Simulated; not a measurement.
# O8Si2Ag4Pb2, PBEsol: a self-consistent calculation at fixed positions

Program: an electronic-structure code (development build), plane waves with its own PAW datasets. The cell is a known structure type with other elements put in, then strained and with its atoms displaced. It was generated, and needn't be a real material.

## Input

Lengths are in Å, energies in eV and positions fractional. Keys for the starting density, mixing and convergence are left out.

```yaml
crystal:
  lattice:
    - [7.585551, -0.012619, 0.021574]
    - [-0.009933, 5.989924, 0.018946]
    - [0.041787, 0.018535, 5.916593]
  atoms:
    - { symbol: O, position: [0.262259, 0.764574, 0.33963] }
    - { symbol: O, position: [0.761609, 0.222825, 0.844709] }
    - { symbol: Si, position: [0.009846, 0.203141, 0.999552] }
    - { symbol: Si, position: [0.529298, 0.80285, 0.50153] }
    - { symbol: O, position: [0.734313, 0.648289, 0.428041] }
    - { symbol: O, position: [0.203677, 0.372942, 0.936322] }
    - { symbol: O, position: [0.53869, 0.09783, 0.371515] }
    - { symbol: O, position: [0.045295, 0.902186, 0.86002] }
    - { symbol: Ag, position: [0.768735, 0.719014, 0.993536] }
    - { symbol: Ag, position: [0.239528, 0.309431, 0.490965] }
    - { symbol: Pb, position: [0.244992, 0.6843, 0.015881] }
    - { symbol: Pb, position: [0.757529, 0.316673, 0.50643] }
    - { symbol: O, position: [0.931084, 0.142439, 0.310028] }
    - { symbol: O, position: [0.408758, 0.843321, 0.851866] }
    - { symbol: Ag, position: [0.494562, 0.214092, 0.012622] }
    - { symbol: Ag, position: [0.003048, 0.789702, 0.519266] }
kpoints:
  mp_grid: { grid: [3, 3, 3], shift: [0.5, 0.5, 0.0] }
magnetization:
  spin_polarized: false
scf:
  occupations: { method: fermi_dirac }
  lower_state_search: "off"
hamiltonian:
  pseudopotentials: { kind: paw }
  xc: pbesol
basis:
  ecutwfc: 420
```

## Result

- Free energy: -59314.5312 eV per cell, -3707.1582 eV per atom (its zero depends on the PAW datasets)
- Energy extrapolated to zero smearing: -59314.4896 eV per cell
- Valence electrons: 160
- k-points at the start of the run: 14
- Spin: not polarised

Electrons near each atom are the smooth valence density's integral over a sphere (radii in Å: O 0.95, Si 1.40, Ag 1.40, Pb 1.40). The spheres may overlap, only waves up to 11 Å⁻¹ are summed, and the values aren't ionic charges.

| Atom | Electrons |
|---|---|
| O 1 | 5.57 |
| O 2 | 5.55 |
| Si 3 | 3.60 |
| Si 4 | 3.32 |
| O 5 | 5.65 |
| O 6 | 5.69 |
| O 7 | 5.56 |
| O 8 | 5.57 |
| Ag 9 | 17.74 |
| Ag 10 | 17.73 |
| Pb 11 | 12.82 |
| Pb 12 | 12.32 |
| O 13 | 5.60 |
| O 14 | 5.66 |
| Ag 15 | 17.92 |
| Ag 16 | 18.02 |

Long-wave Fourier components of the smooth valence density, as its integral over the cell times exp(-iG·r), in electrons:

| h k l | d, Å | Re | Im |
|---|---|---|---|
| 1 0 0 | 7.585 | 5.61 | -1.37 |
| 0 1 0 | 5.990 | 0.99 | 1.64 |
| 0 0 1 | 5.916 | 1.23 | -1.02 |
| 1 -1 0 | 4.709 | 2.35 | -20.6 |
| 1 1 0 | 4.693 | -4.41 | 26.6 |
| 1 0 1 | 4.688 | -23.0 | 6.29 |
| 1 0 -1 | 4.643 | -20.8 | -2.06 |
| 0 1 1 | 4.223 | -0.70 | 9.51 |
| 0 1 -1 | 4.196 | 5.28 | 8.75 |
| 2 0 0 | 3.793 | -19.7 | 2.66 |
| 1 1 1 | 3.697 | -3.69 | 6.52 |
| 1 -1 1 | 3.686 | -1.82 | 2.09 |
| 1 -1 -1 | 3.682 | -6.43 | -0.24 |
| 1 1 -1 | 3.657 | -4.34 | 2.32 |

This state isn't known to be the ground state.
